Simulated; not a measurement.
# Rb6C3B2Br3, a composed functional: a self-consistent calculation at fixed positions

Program: an electronic-structure code (development build), plane waves with its own PAW datasets. The cell is a known structure type with other elements put in, then strained and with its atoms displaced. It was generated, and needn't be a real material.

## Input

Lengths are in Å, energies in eV and positions fractional. Keys for the starting density, mixing and convergence are left out.

```yaml
crystal:
  lattice:
    - [9.093801, 0.0809, 0.063783]
    - [0.036011, 4.014574, 0.033891]
    - [-4.06986, 0.046725, 10.131713]
  atoms:
    - { symbol: Rb, position: [0.368841, 0.493461, 0.22788] }
    - { symbol: Rb, position: [0.63207, 0.51911, 0.775173] }
    - { symbol: Rb, position: [0.285027, 0.001349, 0.478531] }
    - { symbol: Rb, position: [0.721133, 0.976583, 0.518899] }
    - { symbol: C, position: [0.498958, 0.509346, 0.496823] }
    - { symbol: B, position: [0.096675, 0.003742, 0.063398] }
    - { symbol: B, position: [0.90542, 0.988957, 0.936765] }
    - { symbol: Br, position: [0.648474, 0.004343, 0.186793] }
    - { symbol: Br, position: [0.353626, 0.9943, 0.810202] }
    - { symbol: Br, position: [0.999643, 0.504916, 0.500416] }
    - { symbol: Rb, position: [0.940784, 0.484366, 0.156193] }
    - { symbol: Rb, position: [0.056332, 0.484496, 0.841045] }
    - { symbol: C, position: [0.171698, 0.983965, 0.22777] }
    - { symbol: C, position: [0.842591, 0.998866, 0.772216] }
kpoints:
  mp_grid: { grid: [2, 5, 2], shift: [0.5, 0.0, 0.5] }
magnetization:
  spin_polarized: false
scf:
  occupations: { method: fermi_dirac }
  lower_state_search: "off"
hamiltonian:
  pseudopotentials: { kind: paw }
  xc: { exchange: rpw86, correlation: lda }
basis:
  ecutwfc: 420
```

## Result

- Free energy: -29746.3176 eV per cell, -2124.7370 eV per atom (its zero depends on the PAW datasets)
- Energy extrapolated to zero smearing: -29746.0197 eV per cell
- Valence electrons: 93
- k-points at the start of the run: 10
- Spin: not polarised

Electrons near each atom are the smooth valence density's integral over a sphere (radii in Å: Rb 1.40, C 1.06, B 1.15, Br 1.40). The spheres may overlap, only waves up to 11 Å⁻¹ are summed, and the values aren't ionic charges.

| Atom | Electrons |
|---|---|
| Rb 1 | 7.55 |
| Rb 2 | 7.53 |
| Rb 3 | 7.56 |
| Rb 4 | 7.55 |
| C 5 | 3.27 |
| B 6 | 2.85 |
| B 7 | 2.86 |
| Br 8 | 6.06 |
| Br 9 | 6.06 |
| Br 10 | 6.10 |
| Rb 11 | 7.55 |
| Rb 12 | 7.56 |
| C 13 | 3.57 |
| C 14 | 3.56 |

Long-wave Fourier components of the smooth valence density, as its integral over the cell times exp(-iG·r), in electrons:

| h k l | d, Å | Re | Im |
|---|---|---|---|
| 0 0 1 | 10.159 | -4.07 | -0.09 |
| 1 0 0 | 8.461 | 4.22 | 0.06 |
| 1 0 -1 | 8.129 | 15.5 | -0.31 |
| 1 0 1 | 5.574 | 1.48 | 0.68 |
| 1 0 -2 | 5.294 | -0.29 | 0.73 |
| 0 0 2 | 5.080 | -7.39 | 0.32 |
| 2 0 -1 | 4.540 | 4.51 | -1.26 |
| 2 0 0 | 4.230 | 0.64 | 0.95 |
| 2 0 -2 | 4.064 | 1.77 | -0.28 |
| 0 1 0 | 4.014 | 0.32 | 0.89 |
| 1 0 2 | 3.786 | 10.4 | 0.03 |
| 0 1 1 | 3.754 | -4.61 | -1.41 |
| 0 1 -1 | 3.712 | -2.68 | -1.37 |
| 1 1 0 | 3.659 | -5.78 | -1.38 |

This state isn't known to be the ground state.
